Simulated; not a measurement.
# Hg2I2S2, PBEsol: a self-consistent calculation at fixed positions

Program: an electronic-structure code (development build), plane waves with its own PAW datasets. The cell is a known structure type with other elements put in, then strained and with its atoms displaced. It was generated, and needn't be a real material.

## Input

Lengths are in Å, energies in eV and positions fractional. Keys for the starting density, mixing and convergence are left out.

```yaml
crystal:
  lattice:
    - [6.487354, 0.098207, -0.100329]
    - [0.067311, 4.7182, -0.014373]
    - [-0.351152, -0.032534, 8.901793]
  atoms:
    - { symbol: Hg, position: [0.04105, 0.250437, 0.185538] }
    - { symbol: Hg, position: [0.960449, 0.805984, 0.77975] }
    - { symbol: I, position: [0.762436, 0.264301, 0.009337] }
    - { symbol: I, position: [0.230734, 0.777277, 0.971198] }
    - { symbol: S, position: [0.359371, 0.292374, 0.329539] }
    - { symbol: S, position: [0.64258, 0.70943, 0.638636] }
kpoints:
  mp_grid: { grid: [3, 4, 2], shift: [0.5, 0.5, 0.0] }
magnetization:
  spin_polarized: false
scf:
  occupations: { method: fermi_dirac }
  lower_state_search: "off"
hamiltonian:
  pseudopotentials: { kind: paw }
  xc: pbesol
basis:
  ecutwfc: 420
```

## Result

- Free energy: -43966.4971 eV per cell, -7327.7495 eV per atom (its zero depends on the PAW datasets)
- Energy extrapolated to zero smearing: -43966.3341 eV per cell
- Valence electrons: 86
- k-points at the start of the run: 12
- Spin: not polarised

Electrons near each atom are the smooth valence density's integral over a sphere (radii in Å: Hg 1.40, I 1.40, S 1.32). The spheres may overlap, only waves up to 11 Å⁻¹ are summed, and the values aren't ionic charges.

| Atom | Electrons |
|---|---|
| Hg 1 | 18.82 |
| Hg 2 | 18.74 |
| I 3 | 15.26 |
| I 4 | 15.22 |
| S 5 | 4.99 |
| S 6 | 4.97 |

Long-wave Fourier components of the smooth valence density, as its integral over the cell times exp(-iG·r), in electrons:

| h k l | d, Å | Re | Im |
|---|---|---|---|
| 0 0 1 | 8.895 | 36.1 | 2.49 |
| 1 0 0 | 6.476 | 30.9 | -0.05 |
| 1 0 -1 | 5.378 | 26.3 | -2.97 |
| 1 0 1 | 5.104 | 4.89 | 0.40 |
| 0 1 0 | 4.717 | 4.42 | -1.11 |
| 0 0 2 | 4.448 | -3.22 | -3.14 |
| 0 1 -1 | 4.177 | 40.5 | -10.2 |
| 0 1 1 | 4.157 | -34.3 | 1.52 |
| 1 1 0 | 3.866 | 17.4 | -2.17 |
| 1 0 -2 | 3.764 | -25.5 | 5.30 |
| 1 -1 0 | 3.761 | -5.09 | -1.51 |
| 1 1 -1 | 3.595 | 45.9 | -11.2 |
| 1 0 2 | 3.576 | -12.0 | -3.29 |
| 1 1 1 | 3.499 | 1.64 | 1.46 |

This state isn't known to be the ground state.
